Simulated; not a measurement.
# KAg2PS4, BLYP: a self-consistent calculation at fixed positions

Program: an electronic-structure code (development build), plane waves with its own PAW datasets. The cell is strained, with displaced atoms. It was generated, and needn't be a real material.

## Input

Lengths are in Å, energies in eV and positions fractional. Keys for the starting density, mixing and convergence are left out.

```yaml
crystal:
  lattice:
    - [-3.387155, 3.420961, 4.246497]
    - [3.361081, -3.269179, 4.101782]
    - [3.380969, 3.262994, -4.122998]
  atoms:
    - { symbol: K, position: [0.494796, 0.498508, 0.998604] }
    - { symbol: Ag, position: [0.752389, 0.259216, 0.512244] }
    - { symbol: Ag, position: [0.257135, 0.744551, 0.511625] }
    - { symbol: P, position: [0.003126, 0.999011, 0.985208] }
    - { symbol: S, position: [0.323592, 0.309816, 0.361023] }
    - { symbol: S, position: [0.683076, 0.048288, 0.02002] }
    - { symbol: S, position: [0.947444, 0.953398, 0.623034] }
    - { symbol: S, position: [0.05519, 0.680194, 0.027088] }
kpoints:
  mp_grid: { grid: [4, 4, 4], shift: [0.0, 0.0, 0.5] }
magnetization:
  spin_polarized: false
scf:
  occupations: { method: fermi_dirac }
  lower_state_search: "off"
hamiltonian:
  pseudopotentials: { kind: paw }
  xc: blyp
basis:
  ecutwfc: 420
```

## Result

- Free energy: -21144.9813 eV per cell, -2643.1227 eV per atom (its zero depends on the PAW datasets)
- Energy extrapolated to zero smearing: -21144.9812 eV per cell
- Valence electrons: 76
- k-points at the start of the run: 32
- Spin: not polarised

Electrons near each atom are the smooth valence density's integral over a sphere (radii in Å: K 1.40, Ag 1.40, P 1.39, S 1.32). The spheres may overlap, only waves up to 11 Å⁻¹ are summed, and the values aren't ionic charges.

| Atom | Electrons |
|---|---|
| K 1 | 7.83 |
| Ag 2 | 18.00 |
| Ag 3 | 17.97 |
| P 4 | 5.21 |
| S 5 | 5.43 |
| S 6 | 5.34 |
| S 7 | 5.50 |
| S 8 | 5.39 |

Long-wave Fourier components of the smooth valence density, as the integral over the cell of the density times exp(-iG·r), in electrons:

| h k l | d, Å | Re | Im |
|---|---|---|---|
| 1 0 0 | 5.311 | 0.57 | -0.27 |
| 1 0 -1 | 5.260 | 1.39 | -0.41 |
| 0 1 0 | 5.228 | -0.06 | -0.19 |
| 0 1 -1 | 5.124 | 1.71 | 0.20 |
| 1 -1 0 | 4.749 | -19.1 | 0.62 |
| 0 0 1 | 4.742 | -19.1 | 1.14 |
| 1 1 -1 | 4.172 | -24.3 | -1.19 |
| 1 -1 -1 | 3.371 | 26.6 | 1.21 |
| 1 -1 1 | 3.340 | 25.7 | -1.58 |
| 2 0 -1 | 3.183 | 33.2 | -9.10 |
| 1 1 0 | 3.166 | 33.1 | 8.62 |
| 1 1 -2 | 3.099 | 31.2 | 11.5 |
| 0 2 -1 | 3.088 | 32.8 | -7.91 |
| 2 -1 -1 | 2.853 | -6.55 | -6.12 |

This state isn't known to be the ground state.
